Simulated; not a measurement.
# SmO, r2SCAN +U: a self-consistent calculation at fixed positions

Program: an electronic-structure code (development build), plane waves with its own PAW datasets. The cell is a known structure type with other elements put in, at an estimated volume. It was generated, and needn't be a real material.

## Input

Lengths are in Å, energies in eV and positions fractional. Keys for the starting density, mixing and convergence are left out.

```yaml
crystal:
  lattice:
    - [0.0, 2.59215131, 2.59215131]
    - [2.59215131, 0.0, 2.59215131]
    - [2.59215131, 2.59215131, 0.0]
  atoms:
    - { symbol: Sm, position: [0.0, 0.0, 0.0], spin: 6.0 }
    - { symbol: O, position: [0.5, 0.5, 0.5] }
kpoints:
  mp_grid: { grid: [6, 6, 6], shift: [0.0, 0.0, 0.0] }
magnetization:
  spin_polarized: true
scf:
  occupations: { method: fermi_dirac, width: 0.0172 }
hamiltonian:
  pseudopotentials: { kind: paw }
  xc: r2scan
  hubbard:
    projectors: all-electron-ortho-atomic
    sites: [{ species: Sm, l: f, u_eff: 3.62 }]
basis:
  ecutwfc: 500
```

## Result

- Free energy: -8829.8131 eV per cell, -4414.9065 eV per atom (its zero depends on the PAW datasets)
- Energy extrapolated to zero smearing: -8829.8129 eV per cell
- Valence electrons: 22
- k-points at the start of the run: 112 (the crystal's symmetry wasn't imposed)
- Spin: collinear
- Total spin moment of the cell: about 6.0 μB

Electrons near each atom are the smooth valence density's integral over a sphere (radii in Å: Sm 1.40, O 0.95). The spheres may overlap, only waves up to 11 Å⁻¹ are summed, and the values aren't ionic charges. The spin moments are the program's own, from other spheres that don't overlap.

| Atom | Electrons | Spin moment, μB |
|---|---|---|
| Sm 1 | 13.86 | 5.75 |
| O 2 | 5.65 | -0.09 |

Eigenvalues of the Hubbard occupation matrices (spin up; spin down):

- Sm 1 4f: 0.01 0.95 0.97 0.97 0.99 0.99 0.99; 0.00 0.00 0.00 0.00 0.00 0.00 0.00

Long-wave Fourier components of the smooth valence density, as its integral over the cell times exp(-iG·r), in electrons:

| h k l | d, Å | Re | Im |
|---|---|---|---|
| 0 0 1 | 2.993 | 4.29 | 0.00 |
| 0 1 0 | 2.993 | 4.28 | 0.00 |
| 1 0 0 | 2.993 | 4.29 | 0.00 |
| 1 1 1 | 2.993 | 4.29 | 0.00 |
| 0 1 1 | 2.592 | 11.8 | 0.00 |
| 1 0 1 | 2.592 | 11.8 | 0.00 |
| 1 1 0 | 2.592 | 11.8 | 0.00 |
| 0 1 -1 | 1.833 | 7.05 | 0.00 |
| 1 0 -1 | 1.833 | 7.03 | 0.00 |
| 1 1 2 | 1.833 | 7.03 | 0.00 |
| 1 2 1 | 1.833 | 7.05 | 0.00 |
| 1 -1 0 | 1.833 | 7.05 | 0.00 |
| 2 1 1 | 1.833 | 7.03 | 0.00 |
| 0 1 2 | 1.563 | 1.14 | 0.00 |

This state isn't known to be the ground state. An open f shell has many self-consistent states, and a run often ends in a higher one.
